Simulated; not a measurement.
# LaInTl2, PBE: a self-consistent calculation at fixed positions

Program: an electronic-structure code (development build), plane waves with its own PAW datasets. The cell is a known structure type with other elements put in, then strained and with its atoms displaced. It was generated, and needn't be a real material.

## Input

Lengths are in Å, energies in eV and positions fractional. Keys for the starting density, mixing and convergence are left out.

```yaml
crystal:
  lattice:
    - [0.001304, 3.87015, 3.873022]
    - [3.871754, 0.000155, 3.874171]
    - [3.869904, 3.869449, 0.002006]
  atoms:
    - { symbol: La, position: [0.557992, 0.455826, 0.487354] }
    - { symbol: In, position: [0.909008, 0.094541, 0.978444] }
    - { symbol: Tl, position: [0.163373, 0.337079, 0.244261] }
    - { symbol: Tl, position: [0.732091, 0.714414, 0.731622] }
kpoints:
  mp_grid: { grid: [4, 4, 4], shift: [0.0, 0.0, 0.0] }
magnetization:
  spin_polarized: false
scf:
  occupations: { method: fermi_dirac }
  lower_state_search: "off"
hamiltonian:
  pseudopotentials: { kind: paw }
  xc: pbe
basis:
  ecutwfc: 420
```

## Result

- Free energy: -34735.9067 eV per cell, -8683.9767 eV per atom (its zero depends on the PAW datasets)
- Energy extrapolated to zero smearing: -34735.8522 eV per cell
- Valence electrons: 50
- k-points at the start of the run: 36
- Spin: not polarised

Electrons near each atom are the smooth valence density's integral over a sphere (radii in Å: La 1.40, In 1.40, Tl 1.40). The spheres may overlap, only waves up to 11 Å⁻¹ are summed, and the values aren't ionic charges.

| Atom | Electrons |
|---|---|
| La 1 | 8.32 |
| In 2 | 11.44 |
| Tl 3 | 11.42 |
| Tl 4 | 11.40 |

Long-wave Fourier components of the smooth valence density, as its integral over the cell times exp(-iG·r), in electrons:

| h k l | d, Å | Re | Im |
|---|---|---|---|
| 1 1 1 | 4.471 | 7.06 | 2.17 |
| 0 1 0 | 4.471 | -5.21 | -6.24 |
| 1 0 0 | 4.469 | 6.06 | 9.14 |
| 0 0 1 | 4.468 | 2.47 | 0.74 |
| 1 1 0 | 3.873 | -2.08 | -3.60 |
| 0 1 1 | 3.870 | -2.29 | -0.62 |
| 1 0 1 | 3.870 | -3.36 | -2.51 |
| 1 2 1 | 2.739 | 19.6 | -1.50 |
| 2 1 1 | 2.738 | 18.8 | 9.87 |
| 0 1 -1 | 2.737 | 19.8 | -6.68 |
| 1 -1 0 | 2.737 | 14.4 | 9.10 |
| 1 0 -1 | 2.736 | 20.8 | 4.48 |
| 1 1 2 | 2.736 | 21.3 | 5.67 |
| 2 2 1 | 2.336 | 0.09 | -0.72 |

This state isn't known to be the ground state.
